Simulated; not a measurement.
# Cr2F7Sr2, PBE +U: a self-consistent calculation at fixed positions

Program: an electronic-structure code (development build), plane waves with its own PAW datasets. The cell is a crystal's, with a point defect. It was generated, and needn't be a real material.

## Input

Lengths are in Å, energies in eV and positions fractional. Keys for the starting density, mixing and convergence are left out.

```yaml
crystal:
  lattice:
    - [0.079696, 5.75897, 0.051771]
    - [5.692448, 0.079696, -0.035682]
    - [2.920415, 2.869505, -5.511999]
  atoms:
    - { symbol: Cr, position: [0.503472, 0.006568, 0.009528] }
    - { symbol: Cr, position: [0.964629, 0.519273, 0.013503] }
    - { symbol: F, position: [0.781209, 0.333726, 0.734163] }
    - { symbol: F, position: [0.310523, 0.47047, 0.740977] }
    - { symbol: F, position: [0.44122, 0.945539, 0.773796] }
    - { symbol: F, position: [0.937754, 0.793732, 0.771606] }
    - { symbol: F, position: [0.694994, 0.543122, 0.269039] }
    - { symbol: F, position: [0.078038, 0.187212, 0.249174] }
    - { symbol: F, position: [0.567146, 0.040145, 0.245922] }
    - { symbol: Sr, position: [0.219134, 0.247909, 0.510933] }
    - { symbol: Sr, position: [0.736043, 0.75238, 0.500346] }
kpoints:
  mp_grid: { grid: [4, 4, 3], shift: [0.0, 0.0, 0.0] }
magnetization:
  spin_polarized: true
scf:
  occupations: { method: cold, width: 0.0468 }
hamiltonian:
  pseudopotentials: { kind: paw }
  xc: pbe
  hubbard:
    projectors: all-electron-ortho-atomic
    sites: [{ species: Cr, l: d, u_eff: 5.13 }]
basis:
  ecutwfc: 420
```

## Result

- Free energy: -19510.8692 eV per cell, -1773.7154 eV per atom (its zero depends on the PAW datasets)
- Energy extrapolated to zero smearing: -19510.8692 eV per cell
- Valence electrons: 97
- k-points at the start of the run: 26
- Spin: collinear
- Total spin moment of the cell: about -1.0 μB

Electrons near each atom are the smooth valence density's integral over a sphere (radii in Å: Cr 1.40, F 0.96, Sr 1.40). The spheres may overlap, only waves up to 11 Å⁻¹ are summed, and the values aren't ionic charges. The spin moments are the program's own, from other spheres that don't overlap.

| Atom | Electrons | Spin moment, μB |
|---|---|---|
| Cr 1 | 13.37 | -3.14 |
| Cr 2 | 13.66 | 2.79 |
| F 3 | 6.75 | -0.01 |
| F 4 | 6.70 | -0.02 |
| F 5 | 6.73 | 0.00 |
| F 6 | 6.80 | 0.00 |
| F 7 | 6.77 | -0.01 |
| F 8 | 6.71 | -0.02 |
| F 9 | 6.76 | 0.00 |
| Sr 10 | 8.00 | -0.01 |
| Sr 11 | 8.10 | -0.01 |

Long-wave Fourier components of the smooth valence density, as its integral over the cell times exp(-iG·r), in electrons:

| h k l | d, Å | Re | Im |
|---|---|---|---|
| 0 0 1 | 5.519 | 9.33 | 5.27 |
| 1 0 0 | 5.143 | -3.34 | 9.10 |
| 0 1 1 | 5.085 | -4.08 | -1.77 |
| 1 0 1 | 5.066 | 4.80 | 2.62 |
| 0 1 0 | 5.032 | 1.14 | -3.26 |
| 1 1 1 | 4.105 | -23.5 | 8.99 |
| 1 -1 0 | 3.991 | -11.6 | -3.95 |
| 1 1 0 | 3.300 | -34.0 | -5.98 |
| 1 1 2 | 3.288 | -24.8 | 3.58 |
| 1 -1 -1 | 3.268 | -31.0 | -0.22 |
| 1 -1 1 | 3.201 | -28.0 | -9.77 |
| 1 0 -1 | 3.126 | -5.78 | 0.40 |
| 0 1 2 | 3.108 | -4.29 | 6.75 |
| 1 0 2 | 3.075 | 2.20 | -3.54 |

This state isn't known to be the ground state.
